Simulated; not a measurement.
# F8Bi2Hf2, a composed functional +U: a self-consistent calculation at fixed positions

Program: an electronic-structure code (development build), plane waves with its own PAW datasets. The cell is a known structure type with other elements put in, at an estimated volume. It was generated, and needn't be a real material.

## Input

Lengths are in Å, energies in eV and positions fractional. Keys for the starting density, mixing and convergence are left out.

```yaml
crystal:
  lattice:
    - [0.0, 5.766978, 0.0]
    - [5.766978, 0.0, 0.0]
    - [2.883489, 2.883489, -5.496326]
  atoms:
    - { symbol: F, position: [0.798, 0.298, 0.746] }
    - { symbol: F, position: [0.298, 0.456, 0.746] }
    - { symbol: F, position: [0.456, 0.956, 0.746] }
    - { symbol: F, position: [0.956, 0.798, 0.746] }
    - { symbol: F, position: [0.702, 0.544, 0.254] }
    - { symbol: F, position: [0.202, 0.702, 0.254] }
    - { symbol: F, position: [0.044, 0.202, 0.254] }
    - { symbol: F, position: [0.544, 0.044, 0.254] }
    - { symbol: Bi, position: [0.5, 0.0, 0.0] }
    - { symbol: Bi, position: [0.0, 0.5, 0.0] }
    - { symbol: Hf, position: [0.25, 0.25, 0.5] }
    - { symbol: Hf, position: [0.75, 0.75, 0.5] }
kpoints:
  mp_grid: { grid: [4, 4, 4], shift: [0.0, 0.0, 0.0] }
magnetization:
  spin_polarized: false
scf:
  occupations: { method: fermi_dirac }
  lower_state_search: "off"
hamiltonian:
  pseudopotentials: { kind: paw }
  xc: { exchange: { rpw86: 0.26, b88: 0.74 }, correlation: pbesol }
  hubbard:
    projectors: all-electron-ortho-atomic
    sites: [{ species: Hf, l: d, u_eff: 3.21 }]
basis:
  ecutwfc: 420
```

## Result

- Free energy: -62986.7148 eV per cell, -5248.8929 eV per atom (its zero depends on the PAW datasets)
- Energy extrapolated to zero smearing: -62986.5787 eV per cell
- Valence electrons: 138
- k-points at the start of the run: 13
- Spin: not polarised

Electrons near each atom are the smooth valence density's integral over a sphere (radii in Å: F 0.96, Bi 1.40, Hf 1.40). The spheres may overlap, only waves up to 11 Å⁻¹ are summed, and the values aren't ionic charges.

| Atom | Electrons |
|---|---|
| F 1 | 6.80 |
| F 2 | 6.80 |
| F 3 | 6.80 |
| F 4 | 6.80 |
| F 5 | 6.80 |
| F 6 | 6.80 |
| F 7 | 6.80 |
| F 8 | 6.80 |
| Bi 9 | 13.44 |
| Bi 10 | 13.44 |
| Hf 11 | 23.66 |
| Hf 12 | 23.66 |

Eigenvalues of the Hubbard occupation matrices (for one spin):

- Hf 11 5d: 0.07 0.09 0.09 0.10 0.95
- Hf 12 5d: 0.07 0.09 0.09 0.10 0.95

Long-wave Fourier components of the smooth valence density, as its integral over the cell times exp(-iG·r), in electrons:

| h k l | d, Å | Re | Im |
|---|---|---|---|
| 0 0 1 | 5.496 | -21.9 | 0.00 |
| 1 1 1 | 4.078 | 9.50 | 0.00 |
| 1 -1 0 | 4.078 | 9.50 | 0.00 |
| 1 1 0 | 3.275 | -53.4 | 0.00 |
| 1 1 2 | 3.275 | -53.4 | 0.00 |
| 1 -1 1 | 3.275 | -53.4 | 0.00 |
| 1 -1 -1 | 3.275 | -53.4 | 0.00 |
| 0 2 1 | 2.884 | 26.0 | 0.00 |
| 2 0 1 | 2.884 | 26.0 | 0.00 |
| 0 0 2 | 2.748 | 5.28 | 0.00 |
| 0 2 0 | 2.553 | -17.4 | 0.00 |
| 0 2 2 | 2.553 | -17.4 | 0.00 |
| 2 0 0 | 2.553 | -17.4 | 0.00 |
| 2 0 2 | 2.553 | -17.4 | 0.00 |

This state isn't known to be the ground state.
